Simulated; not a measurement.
# Mn10C4, a composed functional: a self-consistent calculation at fixed positions

Program: an electronic-structure code (development build), plane waves with its own PAW datasets. The cell is disordered. It was generated, and needn't be a real material.

## Input

Lengths are in Å, energies in eV and positions fractional. Keys for the starting density, mixing and convergence are left out.

```yaml
crystal:
  lattice:
    - [5.075667, 0.412494, -0.492523]
    - [-0.253593, 5.607427, -0.15617]
    - [0.601567, 0.699457, 4.976128]
  atoms:
    - { symbol: Mn, position: [0.111404, 0.50823, 0.07887] }
    - { symbol: Mn, position: [0.569576, 0.23101, 0.521894] }
    - { symbol: Mn, position: [0.477671, 0.271556, 0.976104] }
    - { symbol: Mn, position: [0.66621, 0.615414, 0.096849] }
    - { symbol: Mn, position: [0.212542, 0.075062, 0.319221] }
    - { symbol: Mn, position: [0.331762, 0.911987, 0.84261] }
    - { symbol: Mn, position: [0.014082, 0.695902, 0.652283] }
    - { symbol: Mn, position: [0.571999, 0.669594, 0.548612] }
    - { symbol: Mn, position: [0.809409, 0.98644, 0.90078] }
    - { symbol: Mn, position: [0.09447, 0.27601, 0.704016] }
    - { symbol: C, position: [0.949965, 0.777483, 0.266006] }
    - { symbol: C, position: [0.863214, 0.235514, 0.251379] }
    - { symbol: C, position: [0.327055, 0.753616, 0.218529] }
    - { symbol: C, position: [0.262363, 0.509506, 0.434373] }
kpoints:
  mp_grid: { grid: [4, 3, 4], shift: [0.0, 0.0, 0.0] }
magnetization:
  spin_polarized: false
scf:
  occupations: { method: fermi_dirac }
  lower_state_search: "off"
hamiltonian:
  pseudopotentials: { kind: paw }
  xc: { exchange: r2scan, correlation: pbe }
basis:
  ecutwfc: 500
```

## Result

- Free energy: -40026.7041 eV per cell, -2859.0503 eV per atom (its zero depends on the PAW datasets)
- Energy extrapolated to zero smearing: -40026.4219 eV per cell
- Valence electrons: 166
- k-points at the start of the run: 26
- Spin: not polarised

Electrons near each atom are the smooth valence density's integral over a sphere (radii in Å: Mn 1.40, C 1.06). The spheres may overlap, only waves up to 11 Å⁻¹ are summed, and the values aren't ionic charges.

| Atom | Electrons |
|---|---|
| Mn 1 | 15.71 |
| Mn 2 | 15.06 |
| Mn 3 | 15.14 |
| Mn 4 | 15.35 |
| Mn 5 | 15.25 |
| Mn 6 | 15.22 |
| Mn 7 | 15.40 |
| Mn 8 | 15.04 |
| Mn 9 | 15.01 |
| Mn 10 | 15.16 |
| C 11 | 3.84 |
| C 12 | 3.69 |
| C 13 | 4.12 |
| C 14 | 4.08 |

Long-wave Fourier components of the smooth valence density, as its integral over the cell times exp(-iG·r), in electrons:

| h k l | d, Å | Re | Im |
|---|---|---|---|
| 0 1 0 | 5.581 | -2.44 | -0.23 |
| 1 0 0 | 5.110 | -4.37 | -10.7 |
| 0 0 1 | 5.030 | 7.99 | 12.8 |
| 0 1 1 | 3.946 | 0.12 | 10.7 |
| 1 1 0 | 3.836 | -12.1 | 1.22 |
| 1 -1 0 | 3.705 | 7.84 | -11.5 |
| 1 0 1 | 3.641 | 0.13 | 6.26 |
| 0 1 -1 | 3.557 | 1.60 | -8.85 |
| 1 0 -1 | 3.531 | 2.64 | -1.03 |
| 1 1 1 | 3.200 | -14.4 | 5.89 |
| 1 -1 -1 | 3.052 | 3.61 | 12.7 |
| 1 1 -1 | 2.920 | 3.82 | 11.4 |
| 1 -1 1 | 2.918 | -8.44 | -2.12 |
| 0 2 0 | 2.790 | -14.5 | -19.4 |

This state isn't known to be the ground state.
